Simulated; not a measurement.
# Ca4O6Cu2, r2SCAN +U: a self-consistent calculation at fixed positions

Program: an electronic-structure code (development build), plane waves with its own PAW datasets. The cell matches entry 1525978 of the Crystallography Open Database, at 0.976 times its volume per atom.

## Input

Lengths are in Å, energies in eV and positions fractional. Keys for the starting density, mixing and convergence are left out.

```yaml
crystal:
  lattice:
    - [-6.06606158, 1.86644233, 1.6129871]
    - [6.06606158, -1.86644233, 1.6129871]
    - [12.13212316, 3.73288467, -3.22597421]
  atoms:
    - { symbol: Ca, position: [0.5, 0.161, 0.3305] }
    - { symbol: Ca, position: [0.5, 0.161, 0.8305] }
    - { symbol: Ca, position: [0.5, 0.839, 0.1695] }
    - { symbol: Ca, position: [0.5, 0.839, 0.6695] }
    - { symbol: O, position: [0.0, 0.0, 0.0] }
    - { symbol: O, position: [0.0, 0.0, 0.5] }
    - { symbol: Cu, position: [0.5, 0.0, 0.25] }
    - { symbol: Cu, position: [0.5, 0.0, 0.75] }
    - { symbol: O, position: [0.5, 0.339, 0.4195] }
    - { symbol: O, position: [0.5, 0.339, 0.9195] }
    - { symbol: O, position: [0.5, 0.661, 0.0805] }
    - { symbol: O, position: [0.5, 0.661, 0.5805] }
kpoints:
  mp_grid: { grid: [7, 6, 3], shift: [0.0, 0.0, 0.0] }
magnetization:
  spin_polarized: true
scf:
  occupations: { method: fermi_dirac }
hamiltonian:
  pseudopotentials: { kind: paw }
  xc: r2scan
  hubbard:
    projectors: all-electron-ortho-atomic
    sites: [{ species: Cu, l: d, u_eff: 1.94 }]
basis:
  ecutwfc: 500
```

## Result

- Free energy: -23954.9033 eV per cell, -1996.2419 eV per atom (its zero depends on the PAW datasets)
- Energy extrapolated to zero smearing: -23954.8299 eV per cell
- Valence electrons: 114
- k-points at the start of the run: 64
- Spin: collinear
- Total spin moment of the cell: about 2.0 μB

Electrons near each atom are the smooth valence density's integral over a sphere (radii in Å: Ca 1.40, O 0.95, Cu 1.40). The spheres may overlap, only waves up to 11 Å⁻¹ are summed, and the values aren't ionic charges. The spin moments are the program's own, from other spheres that don't overlap.

| Atom | Electrons | Spin moment, μB |
|---|---|---|
| Ca 1 | 9.25 | 0.00 |
| Ca 2 | 9.25 | 0.00 |
| Ca 3 | 9.25 | 0.00 |
| Ca 4 | 9.25 | 0.00 |
| O 5 | 5.59 | 0.51 |
| O 6 | 5.59 | 0.51 |
| Cu 7 | 19.93 | 0.06 |
| Cu 8 | 19.93 | 0.06 |
| O 9 | 5.63 | 0.22 |
| O 10 | 5.63 | 0.22 |
| O 11 | 5.63 | 0.22 |
| O 12 | 5.63 | 0.22 |

Long-wave Fourier components of the smooth valence density, as its integral over the cell times exp(-iG·r), in electrons:

| h k l | d, Å | Re | Im |
|---|---|---|---|
| 1 -1 -2 | 6.066 | 21.8 | 0.00 |
| 0 0 2 | 3.568 | -24.1 | 0.00 |
| 1 -1 0 | 3.568 | -24.1 | 0.00 |
| 0 1 0 | 3.118 | 41.4 | 0.00 |
| 1 0 -2 | 3.118 | 41.4 | 0.00 |
| 2 -2 -4 | 3.033 | 12.7 | 0.00 |
| 1 -1 -4 | 2.743 | -15.9 | 0.00 |
| 2 -2 -2 | 2.743 | -15.9 | 0.00 |
| 1 -2 -2 | 2.522 | 31.1 | 0.00 |
| 2 -1 -4 | 2.522 | 31.1 | 0.00 |
| 0 1 -2 | 2.441 | -53.0 | 0.00 |
| 1 0 0 | 2.441 | -53.0 | 0.00 |
| 1 0 -4 | 2.264 | -4.52 | 0.00 |
| 0 1 2 | 2.264 | -4.52 | 0.00 |

This state isn't known to be the ground state.
